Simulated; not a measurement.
# Te4AuI2, r2SCAN: a self-consistent calculation at fixed positions

Program: an electronic-structure code (development build), plane waves with its own PAW datasets. The cell is a crystal's, with a point defect. It was generated, and needn't be a real material.

## Input

Lengths are in Å, energies in eV and positions fractional. Keys for the starting density, mixing and convergence are left out.

```yaml
crystal:
  lattice:
    - [4.074873, 0.008147, -0.006871]
    - [0.025268, 12.615317, -0.00312]
    - [-0.008032, -0.001176, 4.769577]
  atoms:
    - { symbol: Te, position: [0.517871, 0.088369, 0.181268] }
    - { symbol: Te, position: [0.509767, 0.426227, 0.199614] }
    - { symbol: Te, position: [0.497415, 0.91309, 0.781957] }
    - { symbol: Te, position: [0.474416, 0.566067, 0.810295] }
    - { symbol: Au, position: [0.993226, 0.503366, 0.503599] }
    - { symbol: I, position: [0.979078, 0.241142, 0.702928] }
    - { symbol: I, position: [0.990019, 0.750019, 0.271313] }
kpoints:
  mp_grid: { grid: [5, 2, 4], shift: [0.5, 0.5, 0.5] }
magnetization:
  spin_polarized: false
scf:
  occupations: { method: fermi_dirac }
  lower_state_search: "off"
hamiltonian:
  pseudopotentials: { kind: paw }
  xc: r2scan
total_charge: -1
basis:
  ecutwfc: 500
```

## Result

- Free energy: -56190.1605 eV per cell, -8027.1658 eV per atom (its zero depends on the PAW datasets)
- Energy extrapolated to zero smearing: -56190.0987 eV per cell
- Valence electrons: 118
- k-points at the start of the run: 20
- Spin: not polarised

Electrons near each atom are the smooth valence density's integral over a sphere (radii in Å: Te 1.40, Au 1.40, I 1.40). The spheres may overlap, only waves up to 11 Å⁻¹ are summed, and the values aren't ionic charges.

| Atom | Electrons |
|---|---|
| Te 1 | 13.89 |
| Te 2 | 14.23 |
| Te 3 | 13.89 |
| Te 4 | 14.26 |
| Au 5 | 18.05 |
| I 6 | 15.10 |
| I 7 | 15.10 |

Long-wave Fourier components of the smooth valence density, as its integral over the cell times exp(-iG·r), in electrons:

| h k l | d, Å | Re | Im |
|---|---|---|---|
| 0 1 0 | 12.615 | -19.0 | -0.37 |
| 0 2 0 | 6.308 | 17.2 | -1.62 |
| 0 0 1 | 4.770 | -4.92 | 0.52 |
| 0 1 -1 | 4.462 | 9.78 | -0.70 |
| 0 1 1 | 4.461 | 17.7 | 1.62 |
| 0 3 0 | 4.205 | -24.4 | 0.34 |
| 1 0 0 | 4.075 | -6.48 | 3.01 |
| 1 1 0 | 3.882 | -9.60 | 2.41 |
| 1 -1 0 | 3.873 | -14.8 | 0.45 |
| 0 2 -1 | 3.805 | 0.54 | -3.46 |
| 0 2 1 | 3.804 | -2.31 | 0.47 |
| 1 2 0 | 3.429 | -32.2 | -4.39 |
| 1 -2 0 | 3.417 | -31.4 | 0.56 |
| 0 3 -1 | 3.155 | 67.0 | -1.09 |

This state isn't known to be the ground state.
